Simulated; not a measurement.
# Rh2Mn2, PBE with spin-orbit coupling: a self-consistent calculation at fixed positions

Program: an electronic-structure code (development build), plane waves with its own PAW datasets. The cell is a known structure type with other elements put in, at an estimated volume. It was generated, and needn't be a real material.

## Input

Lengths are in Å, energies in eV and positions fractional. Keys for the starting density, mixing and convergence are left out.

```yaml
crystal:
  lattice:
    - [2.970068, 0.0, 2.970068]
    - [0.0, 2.970068, 0.0]
    - [2.970068, 0.0, -2.970068]
  atoms:
    - { symbol: Rh, position: [0.0, 0.5, 0.5], spin: 1, spin_axis: [-0.3057, 0.2223, -0.92581] }
    - { symbol: Rh, position: [0.5, 0.5, 0.0], spin: 1, spin_axis: [-0.3057, 0.2223, -0.92581] }
    - { symbol: Mn, position: [0.0, 0.0, 0.0], spin: 4.5, spin_axis: [-0.3057, 0.2223, -0.92581] }
    - { symbol: Mn, position: [0.5, 0.0, 0.5], spin: 4.5, spin_axis: [-0.3057, 0.2223, -0.92581] }
kpoints:
  mp_grid: { grid: [4, 6, 4], shift: [0.0, 0.5, 0.0] }
magnetization:
  noncollinear: true
  spin_orbit: true
scf:
  occupations: { method: fermi_dirac }
hamiltonian:
  pseudopotentials: { kind: paw_fr }
  xc: pbe
basis:
  ecutwfc: 420
```

## Result

- Free energy: -20607.9430 eV per cell, -5151.9857 eV per atom (its zero depends on the PAW datasets)
- Energy extrapolated to zero smearing: -20607.8923 eV per cell
- Valence electrons: 64
- k-points at the start of the run: 48
- Spin: spinor wavefunctions
- Total spin moment of the cell: about (-2.5, 0.3, -7.7) μB

Electrons near each atom are the smooth valence density's integral over a sphere (radii in Å: Rh 1.40, Mn 1.40). The spheres may overlap, only waves up to 11 Å⁻¹ are summed, and the values aren't ionic charges. The spin moments are the program's own, under a smooth weight round each atom that overlaps its neighbours', so an atom can show some of a neighbour's spin and they needn't add up to the total.

| Atom | Electrons | Spin moment (x, y, z), μB |
|---|---|---|
| Rh 1 | 16.50 | -0.18, 0.03, -0.58 |
| Rh 2 | 16.50 | -0.18, 0.03, -0.58 |
| Mn 3 | 14.73 | -0.96, 0.13, -3.02 |
| Mn 4 | 14.73 | -0.96, 0.13, -3.02 |

Long-wave Fourier components of the smooth valence density, as its integral over the cell times exp(-iG·r), in electrons:

| h k l | d, Å | Re | Im |
|---|---|---|---|
| 0 1 0 | 2.970 | -0.59 | 0.00 |
| 1 0 1 | 2.970 | -0.61 | 0.00 |
| 1 0 -1 | 2.970 | -0.61 | 0.00 |
| 0 0 2 | 2.100 | 30.0 | 0.00 |
| 1 1 1 | 2.100 | 29.9 | 0.00 |
| 1 1 -1 | 2.100 | 29.9 | 0.00 |
| 1 -1 1 | 2.100 | 29.9 | 0.00 |
| 1 -1 -1 | 2.100 | 29.9 | 0.00 |
| 2 0 0 | 2.100 | 30.0 | 0.00 |
| 0 1 2 | 1.715 | 2.45 | 0.00 |
| 0 1 -2 | 1.715 | 2.45 | 0.00 |
| 2 1 0 | 1.715 | 2.45 | 0.00 |
| 2 -1 0 | 1.715 | 2.45 | 0.00 |
| 0 2 0 | 1.485 | 17.6 | 0.00 |

A later search on this cell and these settings reached a state 3.2 meV per atom lower, so the state above isn't the ground state.
